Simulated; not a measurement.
# Te8Sc4Co4, r2SCAN: a self-consistent calculation at fixed positions

Program: an electronic-structure code (development build), plane waves with its own PAW datasets. The cell is a known structure type with other elements put in, then strained and with its atoms displaced. It was generated, and needn't be a real material.

## Input

Lengths are in Å, energies in eV and positions fractional. Keys for the starting density, mixing and convergence are left out.

```yaml
crystal:
  lattice:
    - [8.537999, -0.030632, -0.063415]
    - [-0.023637, 6.568998, 0.01785]
    - [-3.845421, 0.033345, 7.266201]
  atoms:
    - { symbol: Te, position: [0.154658, 0.756587, 0.093666] }
    - { symbol: Te, position: [0.81879, 0.233502, 0.390517] }
    - { symbol: Te, position: [0.835455, 0.241889, 0.932441] }
    - { symbol: Te, position: [0.193937, 0.771109, 0.5939] }
    - { symbol: Te, position: [0.709922, 0.730366, 0.63196] }
    - { symbol: Te, position: [0.277177, 0.235378, 0.882696] }
    - { symbol: Te, position: [0.286868, 0.259423, 0.373757] }
    - { symbol: Te, position: [0.733002, 0.764058, 0.141354] }
    - { symbol: Sc, position: [0.507134, 0.503423, 0.198823] }
    - { symbol: Sc, position: [0.48696, 0.960364, 0.28714] }
    - { symbol: Sc, position: [0.521098, 0.517918, 0.794106] }
    - { symbol: Sc, position: [0.509844, 0.021327, 0.712997] }
    - { symbol: Co, position: [0.370758, 0.648991, 0.427211] }
    - { symbol: Co, position: [0.623986, 0.139556, 0.0518] }
    - { symbol: Co, position: [0.616827, 0.339222, 0.53685] }
    - { symbol: Co, position: [0.395735, 0.857016, 0.959283] }
kpoints:
  mp_grid: { grid: [3, 3, 3], shift: [0.5, 0.5, 0.0] }
magnetization:
  spin_polarized: false
scf:
  occupations: { method: fermi_dirac }
  lower_state_search: "off"
hamiltonian:
  pseudopotentials: { kind: paw }
  xc: r2scan
basis:
  ecutwfc: 500
```

## Result

- Free energy: -85056.2185 eV per cell, -5316.0137 eV per atom (its zero depends on the PAW datasets)
- Energy extrapolated to zero smearing: -85055.9573 eV per cell
- Valence electrons: 240
- k-points at the start of the run: 14
- Spin: not polarised

Electrons near each atom are the smooth valence density's integral over a sphere (radii in Å: Te 1.40, Sc 1.40, Co 1.39). The spheres may overlap, only waves up to 11 Å⁻¹ are summed, and the values aren't ionic charges.

| Atom | Electrons |
|---|---|
| Te 1 | 14.11 |
| Te 2 | 14.15 |
| Te 3 | 14.13 |
| Te 4 | 14.14 |
| Te 5 | 14.21 |
| Te 6 | 14.12 |
| Te 7 | 14.18 |
| Te 8 | 14.20 |
| Sc 9 | 9.54 |
| Sc 10 | 9.62 |
| Sc 11 | 9.50 |
| Sc 12 | 9.59 |
| Co 13 | 16.76 |
| Co 14 | 16.85 |
| Co 15 | 16.63 |
| Co 16 | 16.72 |

Long-wave Fourier components of the smooth valence density, as its integral over the cell times exp(-iG·r), in electrons:

| h k l | d, Å | Re | Im |
|---|---|---|---|
| 1 0 0 | 7.517 | -70.6 | 2.22 |
| 0 0 1 | 7.237 | 3.87 | -8.66 |
| 1 0 -1 | 7.188 | 2.99 | 3.93 |
| 0 1 0 | 6.569 | 6.46 | 1.80 |
| 1 -1 0 | 4.956 | -28.0 | 1.24 |
| 1 1 0 | 4.937 | 28.0 | -2.42 |
| 0 1 1 | 4.877 | 28.1 | 0.23 |
| 1 -1 -1 | 4.871 | -27.3 | -0.12 |
| 0 1 -1 | 4.851 | 25.6 | -1.58 |
| 1 1 -1 | 4.827 | -30.1 | 4.04 |
| 1 0 1 | 4.294 | 3.57 | 2.39 |
| 2 0 -1 | 4.263 | -0.48 | -1.57 |
| 1 0 -2 | 4.110 | -28.8 | 1.05 |
| 2 0 0 | 3.758 | -32.3 | -1.10 |

This state isn't known to be the ground state.
